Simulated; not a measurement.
# Sr2Cl8Cu2, a composed functional: a self-consistent calculation at fixed positions

Program: an electronic-structure code (development build), plane waves with its own PAW datasets. The cell is a known structure type with other elements put in, at an estimated volume. It was generated, and needn't be a real material.

## Input

Lengths are in Å, energies in eV and positions fractional. Keys for the starting density, mixing and convergence are left out.

```yaml
crystal:
  lattice:
    - [0.0, 6.729463, 0.0]
    - [6.729463, 0.0, 0.0]
    - [3.364732, 3.364732, -6.363356]
  atoms:
    - { symbol: Sr, position: [0.25, 0.25, 0.5] }
    - { symbol: Sr, position: [0.75, 0.75, 0.5] }
    - { symbol: Cl, position: [0.7878, 0.2878, 0.754] }
    - { symbol: Cl, position: [0.2878, 0.4582, 0.754] }
    - { symbol: Cl, position: [0.4582, 0.9582, 0.754] }
    - { symbol: Cl, position: [0.9582, 0.7878, 0.754] }
    - { symbol: Cl, position: [0.7122, 0.5418, 0.246] }
    - { symbol: Cl, position: [0.2122, 0.7122, 0.246] }
    - { symbol: Cl, position: [0.0418, 0.2122, 0.246] }
    - { symbol: Cl, position: [0.5418, 0.0418, 0.246] }
    - { symbol: Cu, position: [0.5, 0.0, 0.0] }
    - { symbol: Cu, position: [0.0, 0.5, 0.0] }
kpoints:
  mp_grid: { grid: [3, 3, 3], shift: [0.0, 0.0, 0.0] }
magnetization:
  spin_polarized: false
scf:
  occupations: { method: fermi_dirac, width: 0.1459 }
  lower_state_search: "off"
hamiltonian:
  pseudopotentials: { kind: paw }
  xc: { exchange: r2scan, correlation: pbe }
basis:
  ecutwfc: 500
```

## Result

- Free energy: -29060.5812 eV per cell, -2421.7151 eV per atom (its zero depends on the PAW datasets)
- Energy extrapolated to zero smearing: -29060.4038 eV per cell
- Valence electrons: 114
- k-points at the start of the run: 6
- Spin: not polarised

Electrons near each atom are the smooth valence density's integral over a sphere (radii in Å: Sr 1.40, Cl 1.28, Cu 1.40). The spheres may overlap, only waves up to 11 Å⁻¹ are summed, and the values aren't ionic charges.

| Atom | Electrons |
|---|---|
| Sr 1 | 7.93 |
| Sr 2 | 7.93 |
| Cl 3 | 6.31 |
| Cl 4 | 6.31 |
| Cl 5 | 6.31 |
| Cl 6 | 6.31 |
| Cl 7 | 6.31 |
| Cl 8 | 6.31 |
| Cl 9 | 6.31 |
| Cl 10 | 6.31 |
| Cu 11 | 18.71 |
| Cu 12 | 18.71 |

Long-wave Fourier components of the smooth valence density, as its integral over the cell times exp(-iG·r), in electrons:

| h k l | d, Å | Re | Im |
|---|---|---|---|
| 0 0 1 | 6.363 | 20.6 | 0.00 |
| 1 1 1 | 4.758 | -31.1 | 0.00 |
| 1 -1 0 | 4.758 | -31.1 | 0.00 |
| 1 -1 1 | 3.811 | -43.3 | 0.00 |
| 1 1 0 | 3.811 | -43.3 | 0.00 |
| 1 1 2 | 3.811 | -43.3 | 0.00 |
| 1 -1 -1 | 3.811 | -43.3 | 0.00 |
| 0 2 1 | 3.365 | 25.0 | 0.00 |
| 2 0 1 | 3.365 | 25.0 | 0.00 |
| 0 0 2 | 3.182 | 8.88 | 0.00 |
| 0 2 0 | 2.974 | 19.1 | 0.00 |
| 0 2 2 | 2.974 | 19.1 | 0.00 |
| 2 0 2 | 2.974 | 19.1 | 0.00 |
| 2 0 0 | 2.974 | 19.1 | 0.00 |

This state isn't known to be the ground state.
